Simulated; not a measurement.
# Sn2Nb6, LDA with spin-orbit coupling: a self-consistent calculation at fixed positions

Program: an electronic-structure code (development build), plane waves with its own PAW datasets. The cell is a known structure type with other elements put in, at an estimated volume. It was generated, and needn't be a real material.

## Input

Lengths are in Å, energies in eV and positions fractional. Keys for the starting density, mixing and convergence are left out.

```yaml
crystal:
  lattice:
    - [5.332612, 0.0, 0.0]
    - [0.0, 5.332612, 0.0]
    - [0.0, 0.0, 5.332612]
  atoms:
    - { symbol: Sn, position: [0.0, 0.0, 0.0] }
    - { symbol: Sn, position: [0.5, 0.5, 0.5] }
    - { symbol: Nb, position: [0.25, 0.0, 0.5] }
    - { symbol: Nb, position: [0.5, 0.75, 0.0] }
    - { symbol: Nb, position: [0.75, 0.0, 0.5] }
    - { symbol: Nb, position: [0.5, 0.25, 0.0] }
    - { symbol: Nb, position: [0.0, 0.5, 0.75] }
    - { symbol: Nb, position: [0.0, 0.5, 0.25] }
kpoints:
  mp_grid: { grid: [4, 4, 4], shift: [0.5, 0.5, 0.5] }
magnetization:
  noncollinear: true
  spin_orbit: true
scf:
  occupations: { method: fermi_dirac }
hamiltonian:
  pseudopotentials: { kind: paw_fr }
  xc: lda
basis:
  ecutwfc: 420
```

## Result

- Free energy: -38426.1108 eV per cell, -4803.2639 eV per atom (its zero depends on the PAW datasets)
- Energy extrapolated to zero smearing: -38425.9390 eV per cell
- Valence electrons: 106
- k-points at the start of the run: 4
- Spin: spinor wavefunctions, with every site's spin moment under 0.01 μB

Electrons near each atom are the smooth valence density's integral over a sphere (radii in Å: Sn 1.40, Nb 1.40). The spheres may overlap, only waves up to 11 Å⁻¹ are summed, and the values aren't ionic charges.

| Atom | Electrons |
|---|---|
| Sn 1 | 12.58 |
| Sn 2 | 12.58 |
| Nb 3 | 11.41 |
| Nb 4 | 11.41 |
| Nb 5 | 11.41 |
| Nb 6 | 11.41 |
| Nb 7 | 11.41 |
| Nb 8 | 11.41 |

Long-wave Fourier components of the smooth valence density, as its integral over the cell times exp(-iG·r), in electrons:

| h k l | d, Å | Re | Im |
|---|---|---|---|
| 0 1 1 | 3.771 | 2.48 | 0.00 |
| 0 1 -1 | 3.771 | 2.48 | 0.00 |
| 1 0 1 | 3.771 | 2.48 | 0.00 |
| 1 0 -1 | 3.771 | 2.48 | 0.00 |
| 1 1 0 | 3.771 | 2.48 | 0.00 |
| 1 -1 0 | 3.771 | 2.48 | 0.00 |
| 0 0 2 | 2.666 | 26.5 | 0.00 |
| 0 2 0 | 2.666 | 26.5 | 0.00 |
| 2 0 0 | 2.666 | 26.5 | 0.00 |
| 0 1 2 | 2.385 | 19.9 | 0.00 |
| 0 1 -2 | 2.385 | 19.9 | 0.00 |
| 0 2 1 | 2.385 | -19.9 | 0.00 |
| 0 2 -1 | 2.385 | -19.9 | 0.00 |
| 1 0 2 | 2.385 | -19.9 | 0.00 |

This state isn't known to be the ground state.
